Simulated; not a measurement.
# Rh3LuB, PBE: a self-consistent calculation at fixed positions

Program: an electronic-structure code (development build), plane waves with its own PAW datasets. The cell matches entry 1511230 of the Crystallography Open Database, at 0.965 times its volume per atom.

## Input

Lengths are in Å, energies in eV and positions fractional. Keys for the starting density, mixing and convergence are left out.

```yaml
crystal:
  lattice:
    - [4.088563, 0.0, 0.0]
    - [0.0, 4.088563, 0.0]
    - [0.0, 0.0, 4.088563]
  atoms:
    - { symbol: Rh, position: [0.0, 0.5, 0.5] }
    - { symbol: Rh, position: [0.5, 0.0, 0.5] }
    - { symbol: Rh, position: [0.5, 0.5, 0.0] }
    - { symbol: Lu, position: [0.0, 0.0, 0.0] }
    - { symbol: B, position: [0.5, 0.5, 0.5] }
kpoints:
  mp_grid: { grid: [5, 5, 5], shift: [0.0, 0.0, 0.0] }
magnetization:
  spin_polarized: false
scf:
  occupations: { method: fermi_dirac }
  lower_state_search: "off"
hamiltonian:
  pseudopotentials: { kind: paw }
  xc: pbe
basis:
  ecutwfc: 420
```

## Result

- Free energy: -34100.8536 eV per cell, -6820.1707 eV per atom (its zero depends on the PAW datasets)
- Energy extrapolated to zero smearing: -34100.8074 eV per cell
- Valence electrons: 79
- k-points at the start of the run: 10
- Spin: not polarised

Electrons near each atom are the smooth valence density's integral over a sphere (radii in Å: Rh 1.40, Lu 1.40, B 1.15). The spheres may overlap, only waves up to 11 Å⁻¹ are summed, and the values aren't ionic charges.

| Atom | Electrons |
|---|---|
| Rh 1 | 16.62 |
| Rh 2 | 16.62 |
| Rh 3 | 16.62 |
| Lu 4 | 23.08 |
| B 5 | 3.70 |

Long-wave Fourier components of the smooth valence density, as its integral over the cell times exp(-iG·r), in electrons:

| h k l | d, Å | Re | Im |
|---|---|---|---|
| 0 0 1 | 4.089 | 4.92 | 0.00 |
| 0 1 0 | 4.089 | 4.92 | 0.00 |
| 1 0 0 | 4.089 | 4.92 | 0.00 |
| 0 1 1 | 2.891 | 7.71 | 0.00 |
| 0 1 -1 | 2.891 | 7.71 | 0.00 |
| 1 0 1 | 2.891 | 7.71 | 0.00 |
| 1 0 -1 | 2.891 | 7.71 | 0.00 |
| 1 1 0 | 2.891 | 7.71 | 0.00 |
| 1 -1 0 | 2.891 | 7.71 | 0.00 |
| 1 1 1 | 2.361 | 38.8 | 0.00 |
| 1 1 -1 | 2.361 | 38.8 | 0.00 |
| 1 -1 1 | 2.361 | 38.8 | 0.00 |
| 1 -1 -1 | 2.361 | 38.8 | 0.00 |
| 0 0 2 | 2.044 | 34.0 | 0.00 |

This state isn't known to be the ground state.
